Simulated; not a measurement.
# LuN, PBE: a self-consistent calculation at fixed positions

Program: an electronic-structure code (development build), plane waves with its own PAW datasets. The cell is strained, with displaced atoms. It was generated, and needn't be a real material.

## Input

Lengths are in Å, energies in eV and positions fractional. Keys for the starting density, mixing and convergence are left out.

```yaml
crystal:
  lattice:
    - [0.084713, 2.328693, 2.288203]
    - [2.314763, -0.013874, 2.38679]
    - [2.328147, 2.440665, -0.027259]
  atoms:
    - { symbol: Lu, position: [0.989113, 0.046002, 0.958489] }
    - { symbol: "N", position: [0.452096, 0.515347, 0.507074] }
kpoints:
  mp_grid: { grid: [7, 7, 6], shift: [0.5, 0.5, 0.5] }
magnetization:
  spin_polarized: false
scf:
  occupations: { method: fermi_dirac }
  lower_state_search: "off"
hamiltonian:
  pseudopotentials: { kind: paw }
  xc: pbe
basis:
  ecutwfc: 420
```

## Result

- Free energy: -15119.7646 eV per cell, -7559.8823 eV per atom (its zero depends on the PAW datasets)
- Energy extrapolated to zero smearing: -15119.7642 eV per cell
- Valence electrons: 30
- k-points at the start of the run: 147
- Spin: not polarised

Electrons near each atom are the smooth valence density's integral over a sphere (radii in Å: Lu 1.40, N 1.02). The spheres may overlap, only waves up to 11 Å⁻¹ are summed, and the values aren't ionic charges.

| Atom | Electrons |
|---|---|
| Lu 1 | 23.28 |
| N 2 | 4.95 |

Long-wave Fourier components of the smooth valence density, as its integral over the cell times exp(-iG·r), in electrons:

| h k l | d, Å | Re | Im |
|---|---|---|---|
| 0 0 1 | 2.756 | 12.5 | 4.37 |
| 0 1 0 | 2.736 | 12.4 | -4.34 |
| 1 1 1 | 2.719 | 13.0 | 0.14 |
| 1 0 0 | 2.588 | 12.7 | 0.17 |
| 1 0 1 | 2.387 | 16.7 | 5.48 |
| 1 1 0 | 2.348 | 16.9 | -2.60 |
| 0 1 1 | 2.277 | 16.7 | -0.78 |
| 0 1 -1 | 1.721 | 10.4 | -5.55 |
| 1 1 2 | 1.684 | 11.1 | 3.18 |
| 1 2 1 | 1.662 | 11.0 | -2.37 |
| 2 1 1 | 1.631 | 10.8 | 1.64 |
| 1 -1 0 | 1.613 | 10.1 | 3.83 |
| 1 0 -1 | 1.609 | 10.5 | -1.39 |
| 1 0 2 | 1.466 | 5.94 | 4.39 |

This state isn't known to be the ground state.
